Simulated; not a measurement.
# Zr2Dy2Se4, PBE: a self-consistent calculation at fixed positions

Program: an electronic-structure code (development build), plane waves with its own PAW datasets. The cell is a known structure type with other elements put in, at an estimated volume. It was generated, and needn't be a real material.

## Input

Lengths are in Å, energies in eV and positions fractional. Keys for the starting density, mixing and convergence are left out.

```yaml
crystal:
  lattice:
    - [3.96353455, 6.86504373, 0.0]
    - [-1.98176727, 3.43252187, 0.0]
    - [0.0, -2.28834491, 6.98093271]
  atoms:
    - { symbol: Zr, position: [0.0, 0.0, 0.0] }
    - { symbol: Zr, position: [0.5, 0.0, 0.0] }
    - { symbol: Dy, position: [0.25, 0.5, 0.5], spin: 5.0 }
    - { symbol: Dy, position: [0.75, 0.5, 0.5], spin: -5.0 }
    - { symbol: Se, position: [0.11979, 0.23958, 0.71874] }
    - { symbol: Se, position: [0.61979, 0.23958, 0.71874] }
    - { symbol: Se, position: [0.38021, 0.76042, 0.28126] }
    - { symbol: Se, position: [0.88021, 0.76042, 0.28126] }
kpoints:
  mp_grid: { grid: [3, 5, 3], shift: [0.5, 0.5, 0.5] }
magnetization:
  spin_polarized: true
scf:
  occupations: { method: fermi_dirac }
hamiltonian:
  pseudopotentials: { kind: paw }
  xc: pbe
basis:
  ecutwfc: 420
```

## Result

- Free energy: -51465.0324 eV per cell, -6433.1290 eV per atom (its zero depends on the PAW datasets)
- Energy extrapolated to zero smearing: -51464.8472 eV per cell
- Valence electrons: 128
- k-points at the start of the run: 23
- Spin: collinear
- Total spin moment of the cell: about 0.0 μB

Electrons near each atom are the smooth valence density's integral over a sphere (radii in Å: Zr 1.40, Dy 1.40, Se 1.40). The spheres may overlap, only waves up to 11 Å⁻¹ are summed, and the values aren't ionic charges. The spin moments are the program's own, from other spheres that don't overlap.

| Atom | Electrons | Spin moment, μB |
|---|---|---|
| Zr 1 | 9.79 | 0.00 |
| Zr 2 | 9.79 | 0.00 |
| Dy 3 | 18.01 | 4.48 |
| Dy 4 | 18.01 | -4.48 |
| Se 5 | 15.20 | 0.00 |
| Se 6 | 15.20 | 0.00 |
| Se 7 | 15.20 | 0.00 |
| Se 8 | 15.20 | 0.00 |

Long-wave Fourier components of the smooth valence density, as its integral over the cell times exp(-iG·r), in electrons:

| h k l | d, Å | Re | Im |
|---|---|---|---|
| 0 0 1 | 6.981 | -27.0 | 0.00 |
| 0 0 2 | 3.490 | -2.34 | 0.00 |
| 2 0 0 | 3.387 | -11.0 | 0.00 |
| 2 1 -1 | 3.387 | -11.0 | 0.00 |
| 0 1 0 | 3.387 | -11.0 | 0.00 |
| 2 1 0 | 3.262 | -6.01 | 0.00 |
| 0 1 -1 | 3.262 | -6.01 | 0.00 |
| 2 0 -1 | 3.262 | -6.03 | 0.00 |
| 2 0 1 | 2.871 | 76.3 | 0.00 |
| 2 1 -2 | 2.871 | 76.4 | 0.00 |
| 0 1 1 | 2.871 | 76.4 | 0.00 |
| 0 0 3 | 2.327 | 8.06 | 0.00 |
| 2 0 2 | 2.255 | -27.6 | 0.00 |
| 2 1 -3 | 2.255 | -27.6 | 0.00 |

This state isn't known to be the ground state. An open f shell has many self-consistent states, and a run often ends in a higher one.
